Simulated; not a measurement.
# Ba4V2Br2O4, r2SCAN: a self-consistent calculation at fixed positions

Program: an electronic-structure code (development build), plane waves with its own PAW datasets. The cell is a known structure type with other elements put in, at an estimated volume. It was generated, and needn't be a real material.

## Input

Lengths are in Å, energies in eV and positions fractional. Keys for the starting density, mixing and convergence are left out.

```yaml
crystal:
  lattice:
    - [8.67144563, 0.0, 0.0]
    - [-2.1678609, 3.75485081, 0.0]
    - [-2.1678609, 1.25161694, 9.931003]
  atoms:
    - { symbol: Ba, position: [0.37375, 0.2525, 0.2425] }
    - { symbol: Ba, position: [0.87375, 0.2525, 0.2425] }
    - { symbol: Ba, position: [0.12625, 0.7475, 0.7575] }
    - { symbol: Ba, position: [0.62625, 0.7475, 0.7575] }
    - { symbol: V, position: [0.25, 0.5, 0.5] }
    - { symbol: V, position: [0.75, 0.5, 0.5] }
    - { symbol: Br, position: [0.0, 0.0, 0.0] }
    - { symbol: Br, position: [0.5, 0.0, 0.0] }
    - { symbol: O, position: [0.2195, 0.561, 0.317] }
    - { symbol: O, position: [0.7195, 0.561, 0.317] }
    - { symbol: O, position: [0.2805, 0.439, 0.683] }
    - { symbol: O, position: [0.7805, 0.439, 0.683] }
kpoints:
  mp_grid: { grid: [3, 5, 2], shift: [0.5, 0.0, 0.0] }
magnetization:
  spin_polarized: true
  magnetic_field: 168.08
scf:
  occupations: { method: fermi_dirac, width: 0.1237 }
hamiltonian:
  pseudopotentials: { kind: paw }
  xc: r2scan
basis:
  ecutwfc: 500
```

## Result

- Free energy: -37569.4453 eV per cell, -3130.7871 eV per atom (its zero depends on the PAW datasets)
- Energy extrapolated to zero smearing: -37569.3990 eV per cell
- Valence electrons: 104
- k-points at the start of the run: 16
- Spin: collinear
- Total spin moment of the cell: about 4.0 μB

Electrons near each atom are the smooth valence density's integral over a sphere (radii in Å: Ba 1.40, V 1.40, Br 1.40, O 0.95). The spheres may overlap, only waves up to 11 Å⁻¹ are summed, and the values aren't ionic charges. The spin moments are the program's own, from other spheres that don't overlap.

| Atom | Electrons | Spin moment, μB |
|---|---|---|
| Ba 1 | 7.38 | 0.00 |
| Ba 2 | 7.38 | 0.00 |
| Ba 3 | 7.38 | 0.00 |
| Ba 4 | 7.38 | 0.00 |
| V 5 | 12.65 | 1.41 |
| V 6 | 12.65 | 1.41 |
| Br 7 | 6.13 | 0.00 |
| Br 8 | 6.13 | 0.00 |
| O 9 | 5.73 | -0.07 |
| O 10 | 5.73 | -0.07 |
| O 11 | 5.73 | -0.07 |
| O 12 | 5.73 | -0.07 |

Long-wave Fourier components of the smooth valence density, as its integral over the cell times exp(-iG·r), in electrons:

| h k l | d, Å | Re | Im |
|---|---|---|---|
| 0 0 1 | 9.931 | -19.9 | 0.00 |
| 0 0 2 | 4.965 | -8.12 | 0.00 |
| 0 1 0 | 3.725 | -30.1 | 0.00 |
| 2 -1 -1 | 3.725 | -30.1 | 0.00 |
| 2 0 0 | 3.725 | -30.1 | 0.00 |
| 0 1 1 | 3.641 | 22.3 | 0.00 |
| 2 -1 0 | 3.641 | 22.3 | 0.00 |
| 2 0 -1 | 3.641 | 22.3 | 0.00 |
| 0 1 -1 | 3.353 | 41.9 | 0.00 |
| 2 -1 -2 | 3.353 | 41.9 | 0.00 |
| 2 0 1 | 3.353 | 41.9 | 0.00 |
| 0 0 3 | 3.310 | 4.94 | 0.00 |
| 0 1 2 | 3.177 | -5.32 | 0.00 |
| 2 -1 1 | 3.177 | -5.33 | 0.00 |

This state isn't known to be the ground state.
